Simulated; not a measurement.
# Sr2TiO4, r2SCAN +U: a self-consistent calculation at fixed positions

Program: an electronic-structure code (development build), plane waves with its own PAW datasets. The cell is strained, with displaced atoms. It was generated, and needn't be a real material.

## Input

Lengths are in Å, energies in eV and positions fractional. Keys for the starting density, mixing and convergence are left out.

```yaml
crystal:
  lattice:
    - [-0.033224, 3.692306, -0.03133]
    - [3.9251, -0.033224, 0.001502]
    - [1.943501, 1.88036, -6.313462]
  atoms:
    - { symbol: Sr, position: [0.358611, 0.360802, 0.289399] }
    - { symbol: Sr, position: [0.646842, 0.644856, 0.708213] }
    - { symbol: Ti, position: [0.997775, 0.009577, 0.003475] }
    - { symbol: O, position: [0.505369, 0.996745, 0.001087] }
    - { symbol: O, position: [0.998609, 0.490902, 0.999867] }
    - { symbol: O, position: [0.148653, 0.148744, 0.701469] }
    - { symbol: O, position: [0.848671, 0.862139, 0.297465] }
kpoints:
  mp_grid: { grid: [5, 5, 3], shift: [0.5, 0.5, 0.0] }
magnetization:
  spin_polarized: false
scf:
  occupations: { method: fermi_dirac }
  lower_state_search: "off"
hamiltonian:
  pseudopotentials: { kind: paw }
  xc: r2scan
  hubbard: { projectors: atomic, sites: [{ species: Ti, l: d, u_eff: 1.24 }] }
basis:
  ecutwfc: 500
```

## Result

- Free energy: -11899.9654 eV per cell, -1699.9951 eV per atom (its zero depends on the PAW datasets)
- Energy extrapolated to zero smearing: -11899.9654 eV per cell
- Valence electrons: 56
- k-points at the start of the run: 38
- Spin: not polarised

Electrons near each atom are the smooth valence density's integral over a sphere (radii in Å: Sr 1.40, Ti 1.40, O 0.95). The spheres may overlap, only waves up to 11 Å⁻¹ are summed, and the values aren't ionic charges.

| Atom | Electrons |
|---|---|
| Sr 1 | 8.10 |
| Sr 2 | 8.10 |
| Ti 3 | 12.77 |
| O 4 | 5.90 |
| O 5 | 5.83 |
| O 6 | 5.74 |
| O 7 | 5.76 |

Eigenvalues of the Hubbard occupation matrices (for one spin):

- Ti 3 3d: 0.31 0.32 0.34 0.49 0.52

Long-wave Fourier components of the smooth valence density, as its integral over the cell times exp(-iG·r), in electrons:

| h k l | d, Å | Re | Im |
|---|---|---|---|
| 0 0 1 | 6.298 | 14.4 | -0.28 |
| 0 1 0 | 3.748 | 7.36 | -0.79 |
| 0 1 1 | 3.746 | 7.12 | -1.02 |
| 1 0 1 | 3.558 | 7.32 | 0.34 |
| 1 0 0 | 3.527 | 7.06 | 0.48 |
| 0 0 2 | 3.149 | 0.34 | -0.58 |
| 0 1 -1 | 2.868 | 6.58 | -0.29 |
| 0 1 2 | 2.866 | 6.49 | -0.75 |
| 1 0 2 | 2.795 | 6.37 | -0.09 |
| 1 0 -1 | 2.750 | 6.14 | 0.17 |
| 1 -1 0 | 2.713 | 14.8 | 1.31 |
| 1 1 1 | 2.666 | 14.5 | -1.06 |
| 1 -1 1 | 2.503 | -5.73 | 0.66 |
| 1 -1 -1 | 2.480 | -6.51 | 0.89 |

This state isn't known to be the ground state.
